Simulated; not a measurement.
# PdSr2O2, a composed functional: a self-consistent calculation at fixed positions

Program: an electronic-structure code (development build), plane waves with its own PAW datasets. The cell is a crystal's, with a point defect. It was generated, and needn't be a real material.

## Input

Lengths are in Å, energies in eV and positions fractional. Keys for the starting density, mixing and convergence are left out.

```yaml
crystal:
  lattice:
    - [0.030994, 3.890682, -0.01115]
    - [3.438582, 0.027507, -0.025491]
    - [1.781098, 1.977073, -6.446407]
  atoms:
    - { symbol: Pd, position: [0.489037, 0.007188, 0.0306], spin: 1.0 }
    - { symbol: Sr, position: [0.117469, 0.670986, 0.716519] }
    - { symbol: Sr, position: [0.829495, 0.364301, 0.289015] }
    - { symbol: O, position: [0.359775, 0.734155, 0.338054] }
    - { symbol: O, position: [0.649503, 0.130986, 0.656553] }
kpoints:
  mp_grid: { grid: [3, 3, 2], shift: [0, 0, 0] }
magnetization:
  spin_polarized: true
scf:
  occupations: { method: fermi_dirac, width: 0.0246 }
hamiltonian:
  pseudopotentials: { kind: paw }
  xc:
    exchange: pbe
    correlation: pbe
    exx: { coeff: 0.131, omega: 0.162 }
basis:
  ecutwfc: 420
```

## Result

The hybrid ran on the mesh above. Its free energy and density were then corrected to a 5×5×3 mesh, by adding the change that a PBE run showed between the two meshes.

- Free energy: -15204.1758 eV per cell, -3040.8352 eV per atom (its zero depends on the PAW datasets)
- Valence electrons: 50
- k-points at the start of the run: 10
- Spin: collinear, with every site's spin moment under 0.01 μB

Electrons near each atom are the smooth valence density's integral over a sphere (radii in Å: Pd 1.40, Sr 1.40, O 0.95). The spheres may overlap, only waves up to 11 Å⁻¹ are summed, and the values aren't ionic charges.

| Atom | Electrons |
|---|---|
| Pd 1 | 17.38 |
| Sr 2 | 8.12 |
| Sr 3 | 8.27 |
| O 4 | 5.70 |
| O 5 | 5.62 |

Long-wave Fourier components of the smooth valence density, as its integral over the cell times exp(-iG·r), in electrons:

| h k l | d, Å | Re | Im |
|---|---|---|---|
| 0 0 1 | 6.428 | 6.06 | -3.15 |
| 1 0 1 | 3.729 | -9.59 | 2.75 |
| 1 0 0 | 3.718 | -12.7 | 0.51 |
| 0 1 1 | 3.333 | 10.7 | 0.57 |
| 0 1 0 | 3.309 | 9.37 | 1.32 |
| 0 0 2 | 3.214 | -1.54 | -4.51 |
| 1 0 2 | 2.888 | -10.1 | 2.52 |
| 1 0 -1 | 2.873 | -9.95 | -4.75 |
| 0 1 2 | 2.701 | 9.23 | -9.17 |
| 0 1 -1 | 2.663 | 10.5 | -2.37 |
| 1 1 1 | 2.597 | -25.2 | -1.84 |
| 1 -1 0 | 2.556 | -24.0 | 0.17 |
| 1 1 2 | 2.420 | -4.08 | 5.05 |
| 1 1 0 | 2.396 | -3.54 | 1.47 |

This state isn't known to be the ground state.
